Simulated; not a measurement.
# Yb2Zn2Sn2, r2SCAN: a self-consistent calculation at fixed positions

Program: an electronic-structure code (development build), plane waves with its own PAW datasets. The cell is strained, with displaced atoms. It was generated, and needn't be a real material.

## Input

Lengths are in Å, energies in eV and positions fractional. Keys for the starting density, mixing and convergence are left out.

```yaml
crystal:
  lattice:
    - [2.295939, 4.019887, 0.002175]
    - [-2.321106, 4.034417, -0.006555]
    - [0.014038, -0.004066, 7.532516]
  atoms:
    - { symbol: Yb, position: [0.94208, 0.074142, 0.246684] }
    - { symbol: Yb, position: [0.000769, 0.982708, 0.764656] }
    - { symbol: Zn, position: [0.320881, 0.300194, 0.070419] }
    - { symbol: Zn, position: [0.683871, 0.644128, 0.537806] }
    - { symbol: Sn, position: [0.325836, 0.313917, 0.494201] }
    - { symbol: Sn, position: [0.694805, 0.618744, 0.975083] }
kpoints:
  mp_grid: { grid: [5, 5, 3], shift: [0.5, 0.0, 0.5] }
magnetization:
  spin_polarized: true
scf:
  occupations: { method: fermi_dirac }
hamiltonian:
  pseudopotentials: { kind: paw }
  xc: r2scan
basis:
  ecutwfc: 500
```

## Result

- Free energy: -46343.3933 eV per cell, -7723.8989 eV per atom (its zero depends on the PAW datasets)
- Energy extrapolated to zero smearing: -46343.3235 eV per cell
- Valence electrons: 100
- k-points at the start of the run: 38
- Spin: collinear, with every site's spin moment under 0.01 μB

Electrons near each atom are the smooth valence density's integral over a sphere (radii in Å: Yb 1.40, Zn 1.40, Sn 1.40). The spheres may overlap, only waves up to 11 Å⁻¹ are summed, and the values aren't ionic charges.

| Atom | Electrons |
|---|---|
| Yb 1 | 22.07 |
| Yb 2 | 22.03 |
| Zn 3 | 11.31 |
| Zn 4 | 11.28 |
| Sn 5 | 12.40 |
| Sn 6 | 12.41 |

Long-wave Fourier components of the smooth valence density, as its integral over the cell times exp(-iG·r), in electrons:

| h k l | d, Å | Re | Im |
|---|---|---|---|
| 0 0 1 | 7.532 | 1.62 | -0.75 |
| 1 1 0 | 4.027 | 15.7 | -3.41 |
| 0 1 0 | 4.016 | 15.4 | -10.6 |
| 1 0 0 | 3.995 | 20.4 | 7.33 |
| 0 0 2 | 3.766 | -3.29 | -5.34 |
| 1 1 -1 | 3.553 | 0.01 | -3.41 |
| 1 1 1 | 3.550 | 5.17 | -0.56 |
| 0 1 -1 | 3.550 | 18.6 | -0.73 |
| 0 1 1 | 3.538 | -15.0 | 0.60 |
| 1 0 1 | 3.533 | 2.41 | 3.06 |
| 1 0 -1 | 3.525 | 3.94 | -0.16 |
| 0 1 -2 | 2.752 | -38.6 | -0.47 |
| 1 1 -2 | 2.752 | -47.7 | -10.8 |
| 1 1 2 | 2.749 | -42.9 | 3.53 |

This state isn't known to be the ground state.
